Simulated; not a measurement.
# Sc8Sb4, PBE: a self-consistent calculation at fixed positions

Program: an electronic-structure code (development build), plane waves with its own PAW datasets. The cell is a slab in vacuum. It was generated, and needn't be a real material.

## Input

Lengths are in Å, energies in eV and positions fractional. Keys for the starting density, mixing and convergence are left out.

```yaml
crystal:
  lattice:
    - [9.185242, 0.0, 0.0]
    - [0.167204, -4.061074, 0.0]
    - [0.0, 0.0, 16.771266]
  atoms:
    - { symbol: Sc, position: [0.808152, 0.723346, 0.207507] }
    - { symbol: Sc, position: [0.596409, 0.693419, 0.436502] }
    - { symbol: Sc, position: [0.907437, 0.238611, 0.095218] }
    - { symbol: Sc, position: [0.701229, 0.212878, 0.318404] }
    - { symbol: Sc, position: [0.285829, 0.250184, 0.062983] }
    - { symbol: Sc, position: [0.078478, 0.210725, 0.286742] }
    - { symbol: Sc, position: [0.637565, 0.750864, 0.017068] }
    - { symbol: Sc, position: [0.427802, 0.707435, 0.243378] }
    - { symbol: Sb, position: [0.582123, 0.236383, 0.147091] }
    - { symbol: Sb, position: [0.369289, 0.202362, 0.371398] }
    - { symbol: Sb, position: [0.131404, 0.731897, 0.157489] }
    - { symbol: Sb, position: [0.924945, 0.705743, 0.381779] }
kpoints:
  mp_grid: { grid: [2, 5, 1], shift: [0.0, 0.0, 0.0] }
magnetization:
  spin_polarized: false
scf:
  occupations: { method: fermi_dirac }
  lower_state_search: "off"
hamiltonian:
  pseudopotentials: { kind: paw }
  xc: pbe
basis:
  ecutwfc: 420
```

## Result

- Free energy: -43027.0212 eV per cell, -3585.5851 eV per atom (its zero depends on the PAW datasets)
- Energy extrapolated to zero smearing: -43026.7223 eV per cell
- Valence electrons: 148
- k-points at the start of the run: 6
- Spin: not polarised

Electrons near each atom are the smooth valence density's integral over a sphere (radii in Å: Sc 1.40, Sb 1.40). The spheres may overlap, only waves up to 11 Å⁻¹ are summed, and the values aren't ionic charges.

| Atom | Electrons |
|---|---|
| Sc 1 | 9.63 |
| Sc 2 | 9.39 |
| Sc 3 | 9.46 |
| Sc 4 | 9.59 |
| Sc 5 | 9.35 |
| Sc 6 | 9.44 |
| Sc 7 | 9.30 |
| Sc 8 | 9.46 |
| Sb 9 | 13.29 |
| Sb 10 | 13.17 |
| Sb 11 | 13.28 |
| Sb 12 | 13.18 |

Long-wave Fourier components of the smooth valence density, as the integral over the cell of the density times exp(-iG·r), in electrons:

| h k l | d, Å | Re | Im |
|---|---|---|---|
| 0 0 1 | 16.771 | 11.8 | -102 |
| 1 0 0 | 9.178 | -7.95 | 11.9 |
| 0 0 2 | 8.386 | -15.6 | -3.63 |
| 1 0 1 | 8.051 | 6.08 | -1.64 |
| 1 0 -1 | 8.051 | -4.09 | -1.77 |
| 1 0 2 | 6.191 | -12.4 | -0.45 |
| 1 0 -2 | 6.191 | -5.14 | 7.73 |
| 0 0 3 | 5.590 | 6.45 | -29.0 |
| 1 0 3 | 4.774 | -0.48 | 2.48 |
| 1 0 -3 | 4.774 | -3.83 | -1.80 |
| 2 0 0 | 4.589 | 5.29 | -4.43 |
| 2 0 1 | 4.426 | -9.20 | -18.5 |
| 2 0 -1 | 4.426 | -8.58 | -7.88 |
| 0 0 4 | 4.193 | -23.4 | 0.19 |

This state isn't known to be the ground state.
